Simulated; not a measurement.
# Sr2S6NH3, a composed functional: a self-consistent calculation at fixed positions

Program: an electronic-structure code (development build), plane waves with its own PAW datasets. The cell is a known structure type with other elements put in, at an estimated volume. It was generated, and needn't be a real material.

## Input

Lengths are in Å, energies in eV and positions fractional. Keys for the starting density, mixing and convergence are left out.

```yaml
crystal:
  lattice:
    - [3.804026, 6.588763, 0.0]
    - [-3.804026, 6.588763, 0.0]
    - [0.0, 0.0, 4.099709]
  atoms:
    - { symbol: Sr, position: [0.6667, 0.6666, 0.0] }
    - { symbol: Sr, position: [0.3333, 0.3334, 0.0] }
    - { symbol: S, position: [0.0, 0.19, 0.0] }
    - { symbol: S, position: [0.19, 0.81, 0.0] }
    - { symbol: S, position: [0.81, 0.0, 0.0] }
    - { symbol: "N", position: [0.0, 0.0, 0.0] }
    - { symbol: S, position: [0.4532, 0.0, 0.5] }
    - { symbol: S, position: [0.0, 0.5468, 0.5] }
    - { symbol: S, position: [0.5468, 0.4532, 0.5] }
    - { symbol: H, position: [0.306194, 0.000237, 0.5] }
    - { symbol: H, position: [0.000237, 0.693569, 0.5] }
    - { symbol: H, position: [0.693569, 0.306194, 0.5] }
kpoints:
  mp_grid: { grid: [3, 3, 5], shift: [0.0, 0.0, 0.0] }
magnetization:
  spin_polarized: false
scf:
  occupations: { method: cold, width: 0.0994 }
  lower_state_search: "off"
hamiltonian:
  pseudopotentials: { kind: paw }
  xc:
    exchange: { pbe: { weight: 1.0, kappa: 0.761, mu: 0.2768 } }
    correlation: lda
basis:
  ecutwfc: 420
```

## Result

- Free energy: -13256.0742 eV per cell, -1104.6728 eV per atom (its zero depends on the PAW datasets)
- Energy extrapolated to zero smearing: -13256.0742 eV per cell
- Valence electrons: 64
- k-points at the start of the run: 15
- Spin: not polarised

Electrons near each atom are the smooth valence density's integral over a sphere (radii in Å: Sr 1.40, S 1.32, N 1.02, H 0.66). The spheres may overlap, only waves up to 11 Å⁻¹ are summed, and the values aren't ionic charges.

| Atom | Electrons |
|---|---|
| Sr 1 | 8.05 |
| Sr 2 | 8.05 |
| S 3 | 6.48 |
| S 4 | 6.48 |
| S 5 | 6.48 |
| N 6 | 6.32 |
| S 7 | 5.86 |
| S 8 | 5.86 |
| S 9 | 5.86 |
| H 10 | 1.05 |
| H 11 | 1.05 |
| H 12 | 1.05 |

Long-wave Fourier components of the smooth valence density, as its integral over the cell times exp(-iG·r), in electrons:

| h k l | d, Å | Re | Im |
|---|---|---|---|
| 0 1 0 | 6.589 | 0.65 | 0.00 |
| 1 0 0 | 6.589 | 0.66 | 0.00 |
| 1 1 0 | 6.589 | 0.66 | 0.00 |
| 0 0 1 | 4.100 | 13.9 | 0.00 |
| 1 -1 0 | 3.804 | 10.3 | -2.02 |
| 1 2 0 | 3.804 | 10.3 | -2.02 |
| 2 1 0 | 3.804 | 10.3 | 2.02 |
| 0 1 1 | 3.481 | 6.78 | 0.00 |
| 0 1 -1 | 3.481 | 6.78 | 0.00 |
| 1 0 1 | 3.481 | 6.79 | 0.00 |
| 1 0 -1 | 3.481 | 6.79 | 0.00 |
| 1 1 1 | 3.481 | 6.79 | 0.00 |
| 1 1 -1 | 3.481 | 6.79 | 0.00 |
| 0 2 0 | 3.294 | 4.70 | 0.00 |

This state isn't known to be the ground state.
